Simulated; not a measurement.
# F6CoSn, PBE: a self-consistent calculation at fixed positions

Program: an electronic-structure code (development build), plane waves with its own PAW datasets. The cell is strained, with displaced atoms. It was generated, and needn't be a real material.

## Input

Lengths are in Å, energies in eV and positions fractional. Keys for the starting density, mixing and convergence are left out.

```yaml
crystal:
  lattice:
    - [5.28785, 0.051163, -0.035348]
    - [-2.599617, 4.554864, -0.013102]
    - [-0.061043, -3.085299, 4.722482]
  atoms:
    - { symbol: F, position: [0.399252, 0.277207, 0.316903] }
    - { symbol: F, position: [0.012363, 0.438005, 0.263965] }
    - { symbol: F, position: [0.884258, 0.865183, 0.269153] }
    - { symbol: F, position: [0.554496, 0.753436, 0.711943] }
    - { symbol: F, position: [0.999592, 0.573312, 0.760079] }
    - { symbol: F, position: [0.213038, 0.169195, 0.737206] }
    - { symbol: Co, position: [0.434588, 0.951485, 0.511375] }
    - { symbol: Sn, position: [0.998376, 0.991198, 0.955012] }
kpoints:
  mp_grid: { grid: [4, 5, 4], shift: [0.5, 0.0, 0.5] }
magnetization:
  spin_polarized: false
scf:
  occupations: { method: fermi_dirac }
  lower_state_search: "off"
hamiltonian:
  pseudopotentials: { kind: paw }
  xc: pbe
basis:
  ecutwfc: 420
```

## Result

- Free energy: -15996.1434 eV per cell, -1999.5179 eV per atom (its zero depends on the PAW datasets)
- Energy extrapolated to zero smearing: -15995.9767 eV per cell
- Valence electrons: 73
- k-points at the start of the run: 40
- Spin: not polarised

Electrons near each atom are the smooth valence density's integral over a sphere (radii in Å: F 0.96, Co 1.39, Sn 1.40). The spheres may overlap, only waves up to 11 Å⁻¹ are summed, and the values aren't ionic charges.

| Atom | Electrons |
|---|---|
| F 1 | 6.63 |
| F 2 | 6.64 |
| F 3 | 6.62 |
| F 4 | 6.66 |
| F 5 | 6.69 |
| F 6 | 6.71 |
| Co 7 | 15.75 |
| Sn 8 | 12.46 |

Long-wave Fourier components of the smooth valence density, as the integral over the cell of the density times exp(-iG·r), in electrons:

| h k l | d, Å | Re | Im |
|---|---|---|---|
| 0 0 1 | 4.701 | -9.94 | 4.17 |
| 0 1 -1 | 4.373 | 3.28 | -6.33 |
| 1 0 0 | 4.365 | 4.86 | -9.56 |
| 1 -1 0 | 4.329 | 3.52 | -2.87 |
| 1 0 -1 | 3.896 | 19.6 | 9.05 |
| 0 1 0 | 3.818 | 17.4 | 4.37 |
| 1 -1 1 | 3.810 | 16.3 | 0.37 |
| 0 1 -2 | 2.812 | 16.8 | 2.39 |
| 1 -1 -1 | 2.792 | 18.8 | 1.86 |
| 1 0 1 | 2.778 | 24.2 | 3.46 |
| 1 1 -1 | 2.666 | 3.71 | 9.16 |
| 2 -1 0 | 2.643 | 4.34 | 0.42 |
| 1 -2 1 | 2.622 | 4.99 | 0.18 |
| 1 0 -2 | 2.427 | -12.6 | -8.33 |

This state isn't known to be the ground state. Spin polarisation was switched off, and a magnetic state may lie much lower.
